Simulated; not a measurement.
# Sb4Se4, r2SCAN: a self-consistent calculation at fixed positions

Program: an electronic-structure code (development build), plane waves with its own PAW datasets. The cell is a known structure type with other elements put in, at an estimated volume. It was generated, and needn't be a real material.

## Input

Lengths are in Å, energies in eV and positions fractional. Keys for the starting density, mixing and convergence are left out.

```yaml
crystal:
  lattice:
    - [11.583324, 0.0, 0.0]
    - [0.0, 4.028165, 0.0]
    - [0.0, 0.0, 4.75392]
  atoms:
    - { symbol: Sb, position: [0.622, 0.25, 0.373] }
    - { symbol: Sb, position: [0.878, 0.75, 0.873] }
    - { symbol: Sb, position: [0.122, 0.25, 0.127] }
    - { symbol: Sb, position: [0.378, 0.75, 0.627] }
    - { symbol: Se, position: [0.8491, 0.25, 0.5011] }
    - { symbol: Se, position: [0.6509, 0.75, 0.0011] }
    - { symbol: Se, position: [0.3491, 0.25, 0.9989] }
    - { symbol: Se, position: [0.1509, 0.75, 0.4989] }
kpoints:
  mp_grid: { grid: [2, 5, 4], shift: [0.0, 0.5, 0.5] }
magnetization:
  spin_polarized: false
scf:
  occupations: { method: cold, width: 0.0129 }
  lower_state_search: "off"
hamiltonian:
  pseudopotentials: { kind: paw }
  xc: r2scan
basis:
  ecutwfc: 500
```

## Result

- Free energy: -47908.0148 eV per cell, -5988.5019 eV per atom (its zero depends on the PAW datasets)
- Energy extrapolated to zero smearing: -47908.0146 eV per cell
- Valence electrons: 124
- k-points at the start of the run: 12
- Spin: not polarised

Electrons near each atom are the smooth valence density's integral over a sphere (radii in Å: Sb 1.40, Se 1.40). The spheres may overlap, only waves up to 11 Å⁻¹ are summed, and the values aren't ionic charges.

| Atom | Electrons |
|---|---|
| Sb 1 | 12.96 |
| Sb 2 | 12.96 |
| Sb 3 | 12.96 |
| Sb 4 | 12.96 |
| Se 5 | 14.98 |
| Se 6 | 14.98 |
| Se 7 | 14.98 |
| Se 8 | 14.98 |

Long-wave Fourier components of the smooth valence density, as its integral over the cell times exp(-iG·r), in electrons:

| h k l | d, Å | Re | Im |
|---|---|---|---|
| 2 0 0 | 5.792 | -16.2 | 0.00 |
| 1 0 1 | 4.398 | -7.83 | 0.00 |
| 1 0 -1 | 4.398 | -7.83 | 0.00 |
| 2 0 1 | 3.675 | -29.4 | 0.00 |
| 2 0 -1 | 3.675 | 29.4 | 0.00 |
| 2 1 0 | 3.307 | 5.78 | 0.00 |
| 2 -1 0 | 3.307 | -5.78 | 0.00 |
| 0 1 1 | 3.073 | -25.4 | 0.00 |
| 0 1 -1 | 3.073 | 25.4 | 0.00 |
| 3 0 1 | 2.997 | 25.2 | 0.00 |
| 3 0 -1 | 2.997 | 25.2 | 0.00 |
| 1 1 1 | 2.970 | -52.1 | 0.00 |
| 1 1 -1 | 2.970 | -52.1 | 0.00 |
| 1 -1 1 | 2.970 | 52.1 | 0.00 |

This state isn't known to be the ground state.
